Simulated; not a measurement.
# V2Cl2O2Ag2Zn2, r2SCAN: a self-consistent calculation at fixed positions

Program: an electronic-structure code (development build), plane waves with its own PAW datasets. The cell is a stack of two films. It was generated, and needn't be a real material.

## Input

Lengths are in Å, energies in eV and positions fractional. Keys for the starting density, mixing and convergence are left out.

```yaml
crystal:
  lattice:
    - [3.587814, 0.004012, 0.006171]
    - [0.003735, 3.348344, -0.015111]
    - [0.027172, -0.071485, 15.739732]
  atoms:
    - { symbol: V, position: [0.23476, 0.698164, 0.515142] }
    - { symbol: V, position: [0.711004, 0.143808, 0.388074] }
    - { symbol: Cl, position: [0.231157, 0.126979, 0.055389] }
    - { symbol: Cl, position: [0.705951, 0.667321, 0.255247] }
    - { symbol: O, position: [0.237086, 0.129606, 0.41706] }
    - { symbol: O, position: [0.708023, 0.648323, 0.475538] }
    - { symbol: Ag, position: [0.504948, 0.680027, 0.752181] }
    - { symbol: Ag, position: [0.453593, 0.684531, 0.93203] }
    - { symbol: Zn, position: [0.006932, 0.188655, 0.648157] }
    - { symbol: Zn, position: [0.992394, 0.211013, 0.847088] }
kpoints:
  mp_grid: { grid: [5, 5, 2], shift: [0.5, 0.0, 0.5] }
magnetization:
  spin_polarized: false
scf:
  occupations: { method: fermi_dirac, width: 0.0345 }
  lower_state_search: "off"
hamiltonian:
  pseudopotentials: { kind: paw }
  xc: r2scan
basis:
  ecutwfc: 500
```

## Result

- Free energy: -30999.6483 eV per cell, -3099.9648 eV per atom (its zero depends on the PAW datasets)
- Energy extrapolated to zero smearing: -30999.6324 eV per cell
- Valence electrons: 114
- k-points at the start of the run: 25
- Spin: not polarised

Electrons near each atom are the smooth valence density's integral over a sphere (radii in Å: V 1.40, Cl 1.28, O 0.95, Ag 1.40, Zn 1.40). The spheres may overlap, only waves up to 11 Å⁻¹ are summed, and the values aren't ionic charges.

| Atom | Electrons |
|---|---|
| V 1 | 12.44 |
| V 2 | 12.64 |
| Cl 3 | 6.11 |
| Cl 4 | 6.10 |
| O 5 | 5.82 |
| O 6 | 5.80 |
| Ag 7 | 17.96 |
| Ag 8 | 17.95 |
| Zn 9 | 11.03 |
| Zn 10 | 11.05 |

Long-wave Fourier components of the smooth valence density, as its integral over the cell times exp(-iG·r), in electrons:

| h k l | d, Å | Re | Im |
|---|---|---|---|
| 0 0 1 | 15.739 | -10.1 | 25.4 |
| 0 0 2 | 7.870 | 7.39 | 26.0 |
| 0 0 3 | 5.246 | -2.72 | -7.83 |
| 0 0 4 | 3.935 | 4.41 | 14.2 |
| 1 0 0 | 3.588 | -12.1 | -4.28 |
| 1 0 1 | 3.501 | -1.69 | -7.56 |
| 1 0 -1 | 3.495 | -19.0 | -3.05 |
| 0 1 0 | 3.348 | -1.83 | 10.3 |
| 0 1 -1 | 3.281 | 3.09 | 12.2 |
| 0 1 1 | 3.269 | -12.0 | -2.65 |
| 1 0 2 | 3.269 | -7.56 | -27.8 |
| 1 0 -2 | 3.260 | 8.34 | -1.87 |
| 0 0 5 | 3.148 | -5.06 | 0.71 |
| 0 1 -2 | 3.091 | 2.78 | 3.96 |

This state isn't known to be the ground state.
